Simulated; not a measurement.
# LaSi2Co2, HSE06: a self-consistent calculation at fixed positions

Program: an electronic-structure code (development build), plane waves with its own PAW datasets. The cell is strained, with displaced atoms. It was generated, and needn't be a real material.

## Input

Lengths are in Å, energies in eV and positions fractional. Keys for the starting density, mixing and convergence are left out.

```yaml
crystal:
  lattice:
    - [0.045917, 3.957263, 0.01239]
    - [3.935937, 0.045917, -0.021129]
    - [2.017431, 1.986049, -4.749775]
  atoms:
    - { symbol: La, position: [0.987425, 0.988134, 0.994532] }
    - { symbol: Si, position: [0.37213, 0.383166, 0.249779] }
    - { symbol: Si, position: [0.626419, 0.632055, 0.745703] }
    - { symbol: Co, position: [0.76406, 0.251899, 0.496441] }
    - { symbol: Co, position: [0.268429, 0.741097, 0.494911] }
kpoints:
  mp_grid: { grid: [3, 3, 3], shift: [0, 0, 0] }
magnetization:
  spin_polarized: false
scf:
  occupations: { method: fermi_dirac }
hamiltonian:
  pseudopotentials: { kind: paw }
  xc: hse06
basis:
  ecutwfc: 420
```

## Result

The hybrid ran on the mesh above. Its free energy and density were then corrected to a 5×5×4 mesh, by adding the change that a PBE run showed between the two meshes.

- Free energy: -17777.6318 eV per cell, -3555.5264 eV per atom (its zero depends on the PAW datasets)
- Valence electrons: 53
- k-points at the start of the run: 14
- Spin: not polarised

Electrons near each atom are the smooth valence density's integral over a sphere (radii in Å: La 1.40, Si 1.40, Co 1.39). The spheres may overlap, only waves up to 11 Å⁻¹ are summed, and the values aren't ionic charges.

| Atom | Electrons |
|---|---|
| La 1 | 8.38 |
| Si 2 | 3.91 |
| Si 3 | 3.89 |
| Co 4 | 17.17 |
| Co 5 | 17.17 |

Long-wave Fourier components of the smooth valence density, as its integral over the cell times exp(-iG·r), in electrons:

| h k l | d, Å | Re | Im |
|---|---|---|---|
| 0 0 1 | 4.745 | -22.9 | -0.57 |
| 1 0 0 | 3.660 | 2.62 | 0.46 |
| 0 1 1 | 3.649 | 4.06 | 0.73 |
| 1 0 1 | 3.643 | 3.18 | 0.55 |
| 0 1 0 | 3.621 | 1.99 | 0.51 |
| 1 1 1 | 2.823 | -19.2 | 1.90 |
| 1 -1 0 | 2.758 | -19.0 | 3.13 |
| 0 1 2 | 2.479 | 2.43 | 0.29 |
| 1 0 -1 | 2.479 | 3.86 | 0.09 |
| 1 0 2 | 2.463 | 3.24 | 0.44 |
| 0 1 -1 | 2.452 | 3.96 | 0.05 |
| 1 1 2 | 2.430 | 24.7 | -0.04 |
| 1 1 0 | 2.423 | 24.6 | -1.42 |
| 1 -1 -1 | 2.397 | 24.2 | -3.42 |

This state isn't known to be the ground state.
